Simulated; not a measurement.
# PO2Gd2, HSE06: a self-consistent calculation at fixed positions

Program: an electronic-structure code (development build), plane waves with its own PAW datasets. The cell is a known structure type with other elements put in, then strained and with its atoms displaced. It was generated, and needn't be a real material.

## Input

Lengths are in Å, energies in eV and positions fractional. Keys for the starting density, mixing and convergence are left out.

```yaml
crystal:
  lattice:
    - [3.741036, -0.016638, 0.031507]
    - [-1.884927, 3.236658, 0.041709]
    - [0.055757, 0.117423, 6.521735]
  atoms:
    - { symbol: P, position: [0.004151, 0.992914, 0.005003], spin: 0.0 }
    - { symbol: O, position: [0.331194, 0.656629, 0.627554], spin: 0.0 }
    - { symbol: O, position: [0.657389, 0.319888, 0.383385], spin: 0.0 }
    - { symbol: Gd, position: [0.332215, 0.667724, 0.292906], spin: 7.0 }
    - { symbol: Gd, position: [0.672258, 0.332014, 0.70465], spin: -7.0 }
kpoints:
  mp_grid: { grid: [3, 3, 2], shift: [0, 0, 0] }
magnetization:
  spin_polarized: true
scf:
  occupations: { method: fermi_dirac }
hamiltonian:
  pseudopotentials: { kind: paw }
  xc: hse06
basis:
  ecutwfc: 420
```

## Result

The hybrid ran on the mesh above. Its free energy and density were then corrected to a 6×6×3 mesh, by adding the change that a PBE run showed between the two meshes.

- Free energy: -20567.8790 eV per cell, -4113.5758 eV per atom (its zero depends on the PAW datasets)
- Valence electrons: 53
- k-points at the start of the run: 10
- Spin: collinear
- Total spin moment of the cell: about 0.2 μB

Electrons near each atom are the smooth valence density's integral over a sphere (radii in Å: P 1.39, O 0.95, Gd 1.40). The spheres may overlap, only waves up to 11 Å⁻¹ are summed, and the values aren't ionic charges. The spin moments are the program's own, from other spheres that don't overlap.

| Atom | Electrons | Spin moment, μB |
|---|---|---|
| P 1 | 4.51 | 0.35 |
| O 2 | 5.85 | 0.01 |
| O 3 | 5.86 | -0.01 |
| Gd 4 | 15.97 | 6.83 |
| Gd 5 | 16.05 | -6.76 |

Long-wave Fourier components of the smooth valence density, as its integral over the cell times exp(-iG·r), in electrons:

| h k l | d, Å | Re | Im |
|---|---|---|---|
| 0 0 1 | 6.518 | -12.6 | 0.10 |
| 0 0 2 | 3.259 | -16.6 | -0.46 |
| 1 -1 0 | 3.249 | -14.3 | 0.19 |
| 0 1 0 | 3.227 | -13.5 | -0.27 |
| 1 0 0 | 3.223 | -13.6 | -0.08 |
| 0 1 1 | 2.934 | 19.5 | 0.10 |
| 1 0 1 | 2.928 | -4.02 | 0.00 |
| 1 -1 -1 | 2.912 | -3.35 | 0.22 |
| 1 -1 1 | 2.904 | 19.0 | -0.17 |
| 1 0 -1 | 2.852 | 19.2 | -0.53 |
| 0 1 -1 | 2.851 | -3.87 | 1.16 |
| 0 1 2 | 2.335 | 6.45 | 0.01 |
| 1 0 2 | 2.330 | 8.25 | 0.15 |
| 1 -1 -2 | 2.305 | 8.35 | -0.62 |

This state isn't known to be the ground state.
